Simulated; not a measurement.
# La2, PBE: a self-consistent calculation at fixed positions

Program: an electronic-structure code (development build), plane waves with its own PAW datasets. The cell is a known structure type with other elements put in, then strained and with its atoms displaced. It was generated, and needn't be a real material.

## Input

Lengths are in Å, energies in eV and positions fractional. Keys for the starting density, mixing and convergence are left out.

```yaml
crystal:
  lattice:
    - [1.916787, 3.276367, -0.012837]
    - [-1.81422, 3.217149, -0.031273]
    - [0.030104, -0.041584, 5.965132]
  atoms:
    - { symbol: La, position: [0.316446, 0.324398, 0.246246] }
    - { symbol: La, position: [0.644272, 0.68262, 0.762021] }
kpoints:
  mp_grid: { grid: [6, 6, 3], shift: [0.5, 0.5, 0.0] }
magnetization:
  spin_polarized: false
scf:
  occupations: { method: fermi_dirac }
  lower_state_search: "off"
hamiltonian:
  pseudopotentials: { kind: paw }
  xc: pbe
basis:
  ecutwfc: 420
```

## Result

- Free energy: -12500.2092 eV per cell, -6250.1046 eV per atom (its zero depends on the PAW datasets)
- Energy extrapolated to zero smearing: -12500.1582 eV per cell
- Valence electrons: 22
- k-points at the start of the run: 54
- Spin: not polarised

Electrons near each atom are the smooth valence density's integral over a sphere (radii in Å: La 1.40). The spheres may overlap, only waves up to 11 Å⁻¹ are summed, and the values aren't ionic charges.

| Atom | Electrons |
|---|---|
| La 1 | 8.28 |
| La 2 | 8.28 |

Long-wave Fourier components of the smooth valence density, as its integral over the cell times exp(-iG·r), in electrons:

| h k l | d, Å | Re | Im |
|---|---|---|---|
| 0 0 1 | 5.965 | 0.83 | -0.02 |
| 1 0 0 | 3.279 | -4.66 | -0.58 |
| 1 1 0 | 3.245 | -4.93 | -0.50 |
| 0 1 0 | 3.190 | -3.76 | 0.08 |
| 0 0 2 | 2.982 | -7.69 | 0.40 |
| 1 0 1 | 2.876 | -6.42 | -0.63 |
| 1 0 -1 | 2.871 | 5.98 | 0.90 |
| 1 1 -1 | 2.868 | -6.22 | -0.80 |
| 1 1 1 | 2.834 | 5.73 | 0.43 |
| 0 1 -1 | 2.832 | 6.25 | 0.02 |
| 0 1 1 | 2.795 | -6.39 | 0.31 |
| 1 1 -2 | 2.211 | 1.93 | 0.30 |
| 1 0 2 | 2.208 | 1.78 | 0.13 |
| 1 0 -2 | 2.204 | 2.36 | 0.42 |

This state isn't known to be the ground state.
